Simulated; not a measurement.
# Bi2ILaO4, PBE0: a self-consistent calculation at fixed positions

Program: an electronic-structure code (development build), plane waves with its own PAW datasets. The cell is a known structure type with other elements put in, at an estimated volume. It was generated, and needn't be a real material.

## Input

Lengths are in Å, energies in eV and positions fractional. Keys for the starting density, mixing and convergence are left out.

```yaml
crystal:
  lattice:
    - [3.998539, 0.0, 0.0]
    - [0.0, 3.998539, 0.0]
    - [0.0, 0.0, 9.788788]
  atoms:
    - { symbol: Bi, position: [0.5, 0.5, 0.7409] }
    - { symbol: Bi, position: [0.5, 0.5, 0.2591] }
    - { symbol: I, position: [0.0, 0.0, 0.5] }
    - { symbol: La, position: [0.0, 0.0, 0.0] }
    - { symbol: O, position: [0.5, 0.0, 0.857] }
    - { symbol: O, position: [0.0, 0.5, 0.857] }
    - { symbol: O, position: [0.5, 0.0, 0.143] }
    - { symbol: O, position: [0.0, 0.5, 0.143] }
kpoints:
  mp_grid: { grid: [3, 3, 1], shift: [0, 0, 0] }
magnetization:
  spin_polarized: false
scf:
  occupations: { method: fermi_dirac, width: 0.0168 }
hamiltonian:
  pseudopotentials: { kind: paw }
  xc: pbe0
basis:
  ecutwfc: 420
```

## Result

The hybrid ran on the mesh above. Its free energy and density were then corrected to a 5×5×2 mesh, by adding the change that a PBE run showed between the two meshes.

- Free energy: -40838.4755 eV per cell, -5104.8094 eV per atom (its zero depends on the PAW datasets)
- Valence electrons: 82
- k-points at the start of the run: 3
- Spin: not polarised

Electrons near each atom are the smooth valence density's integral over a sphere (radii in Å: Bi 1.40, I 1.40, La 1.40, O 0.95). The spheres may overlap, only waves up to 11 Å⁻¹ are summed, and the values aren't ionic charges.

| Atom | Electrons |
|---|---|
| Bi 1 | 12.58 |
| Bi 2 | 12.58 |
| I 3 | 15.12 |
| La 4 | 8.27 |
| O 5 | 5.71 |
| O 6 | 5.71 |
| O 7 | 5.71 |
| O 8 | 5.71 |

Long-wave Fourier components of the smooth valence density, as its integral over the cell times exp(-iG·r), in electrons:

| h k l | d, Å | Re | Im |
|---|---|---|---|
| 0 0 1 | 9.789 | 6.82 | 0.00 |
| 0 0 2 | 4.894 | -6.32 | 0.00 |
| 0 1 0 | 3.998 | -1.34 | 0.00 |
| 1 0 0 | 3.998 | -1.34 | 0.00 |
| 0 1 1 | 3.702 | -5.16 | 0.00 |
| 0 1 -1 | 3.702 | -5.16 | 0.00 |
| 1 0 1 | 3.702 | -5.16 | 0.00 |
| 1 0 -1 | 3.702 | -5.16 | 0.00 |
| 0 0 3 | 3.263 | -20.6 | 0.00 |
| 0 1 2 | 3.096 | 30.7 | 0.00 |
| 0 1 -2 | 3.096 | 30.7 | 0.00 |
| 1 0 2 | 3.096 | 30.7 | 0.00 |
| 1 0 -2 | 3.096 | 30.7 | 0.00 |
| 1 1 0 | 2.827 | 10.3 | 0.00 |

This state isn't known to be the ground state.
